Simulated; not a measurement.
# P2Eu2NiAu, PBE: a self-consistent calculation at fixed positions

Program: an electronic-structure code (development build), plane waves with its own PAW datasets. The cell is a crystal's, with a point defect. It was generated, and needn't be a real material.

## Input

Lengths are in Å, energies in eV and positions fractional. Keys for the starting density, mixing and convergence are left out.

```yaml
crystal:
  lattice:
    - [4.125712, -0.020774, 0.034254]
    - [-2.080847, 3.746091, -0.000217]
    - [0.065586, 0.037386, 7.863002]
  atoms:
    - { symbol: P, position: [0.306616, 0.645891, 0.262669] }
    - { symbol: P, position: [0.706955, 0.339003, 0.780249] }
    - { symbol: Eu, position: [0.04428, 0.998741, 0.967187] }
    - { symbol: Eu, position: [0.952907, 0.971351, 0.495232] }
    - { symbol: Ni, position: [0.323619, 0.686853, 0.74529] }
    - { symbol: Au, position: [0.595422, 0.262247, 0.221058] }
kpoints:
  mp_grid: { grid: [5, 5, 3], shift: [0.5, 0.0, 0.0] }
magnetization:
  spin_polarized: false
scf:
  occupations: { method: fermi_dirac }
  lower_state_search: "off"
hamiltonian:
  pseudopotentials: { kind: paw }
  xc: pbe
basis:
  ecutwfc: 420
```

## Result

- Free energy: -38025.5643 eV per cell, -6337.5940 eV per atom (its zero depends on the PAW datasets)
- Energy extrapolated to zero smearing: -38024.7135 eV per cell
- Valence electrons: 81
- k-points at the start of the run: 38
- Spin: not polarised

Electrons near each atom are the smooth valence density's integral over a sphere (radii in Å: P 1.39, Eu 1.40, Ni 1.38, Au 1.40). The spheres may overlap, only waves up to 11 Å⁻¹ are summed, and the values aren't ionic charges.

| Atom | Electrons |
|---|---|
| P 1 | 4.75 |
| P 2 | 4.67 |
| Eu 3 | 14.86 |
| Eu 4 | 14.74 |
| Ni 5 | 17.71 |
| Au 6 | 18.10 |

Long-wave Fourier components of the smooth valence density, as its integral over the cell times exp(-iG·r), in electrons:

| h k l | d, Å | Re | Im |
|---|---|---|---|
| 0 0 1 | 7.862 | 2.86 | 2.55 |
| 0 0 2 | 3.931 | -11.1 | 1.07 |
| 0 1 0 | 3.735 | 12.8 | 2.04 |
| 1 -1 0 | 3.627 | 2.35 | -2.13 |
| 1 0 0 | 3.596 | 2.13 | -5.39 |
| 0 1 1 | 3.386 | -22.4 | -7.63 |
| 0 1 -1 | 3.362 | 22.0 | -2.54 |
| 1 -1 1 | 3.306 | -19.1 | -8.55 |
| 1 0 1 | 3.294 | 14.4 | 2.26 |
| 1 -1 -1 | 3.280 | 15.8 | -5.19 |
| 1 0 -1 | 3.247 | -18.1 | -9.33 |
| 0 1 2 | 2.721 | 20.9 | 3.80 |
| 0 1 -2 | 2.695 | 26.5 | -4.56 |
| 1 -1 2 | 2.679 | 29.3 | 3.09 |

This state isn't known to be the ground state.
